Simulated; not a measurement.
# Ca2Te2, a composed functional: a self-consistent calculation at fixed positions

Program: an electronic-structure code (development build), plane waves with its own PAW datasets. The cell is a slab in vacuum. It was generated, and needn't be a real material.

## Input

Lengths are in Å, energies in eV and positions fractional. Keys for the starting density, mixing and convergence are left out.

```yaml
crystal:
  lattice:
    - [4.464128, 0.0, 0.0]
    - [-0.065694, -4.414493, 0.0]
    - [0.0, 0.0, 18.62609]
  atoms:
    - { symbol: Ca, position: [0.274063, 0.72702, 0.080484] }
    - { symbol: Ca, position: [0.740949, 0.297061, 0.240123] }
    - { symbol: Te, position: [0.806692, 0.275445, 0.064061] }
    - { symbol: Te, position: [0.224869, 0.795954, 0.243854] }
kpoints:
  mp_grid: { grid: [4, 4, 1], shift: [0.5, 0.0, 0.0] }
magnetization:
  spin_polarized: false
scf:
  occupations: { method: gaussian, width: 0.1228 }
  lower_state_search: "off"
hamiltonian:
  pseudopotentials: { kind: paw }
  xc:
    exchange: { pbe: { weight: 1.0, kappa: 0.753, mu: 0.1886 } }
    correlation: pbesol
basis:
  ecutwfc: 420
```

## Result

- Free energy: -17551.5079 eV per cell, -4387.8770 eV per atom (its zero depends on the PAW datasets)
- Energy extrapolated to zero smearing: -17551.5079 eV per cell
- Valence electrons: 52
- k-points at the start of the run: 8
- Spin: not polarised

Electrons near each atom are the smooth valence density's integral over a sphere (radii in Å: Ca 1.40, Te 1.40). The spheres may overlap, only waves up to 11 Å⁻¹ are summed, and the values aren't ionic charges.

| Atom | Electrons |
|---|---|
| Ca 1 | 8.42 |
| Ca 2 | 8.37 |
| Te 3 | 14.23 |
| Te 4 | 14.24 |

Long-wave Fourier components of the smooth valence density, as its integral over the cell times exp(-iG·r), in electrons:

| h k l | d, Å | Re | Im |
|---|---|---|---|
| 0 0 1 | 18.626 | 24.3 | -36.4 |
| 0 0 2 | 9.313 | -8.80 | -21.0 |
| 0 0 3 | 6.209 | 2.15 | 0.66 |
| 0 0 4 | 4.657 | 15.9 | -15.5 |
| 1 0 0 | 4.464 | 4.84 | -0.58 |
| 0 1 0 | 4.415 | -1.59 | -0.09 |
| 1 0 1 | 4.341 | -0.92 | 1.80 |
| 1 0 -1 | 4.341 | 7.06 | 7.19 |
| 0 1 1 | 4.295 | 0.97 | -5.17 |
| 0 1 -1 | 4.295 | -6.39 | -4.86 |
| 1 0 2 | 4.025 | 3.05 | 6.73 |
| 1 0 -2 | 4.025 | -1.37 | 11.1 |
| 0 1 2 | 3.989 | -5.79 | -7.02 |
| 0 1 -2 | 3.989 | -0.58 | -11.4 |

This state isn't known to be the ground state.
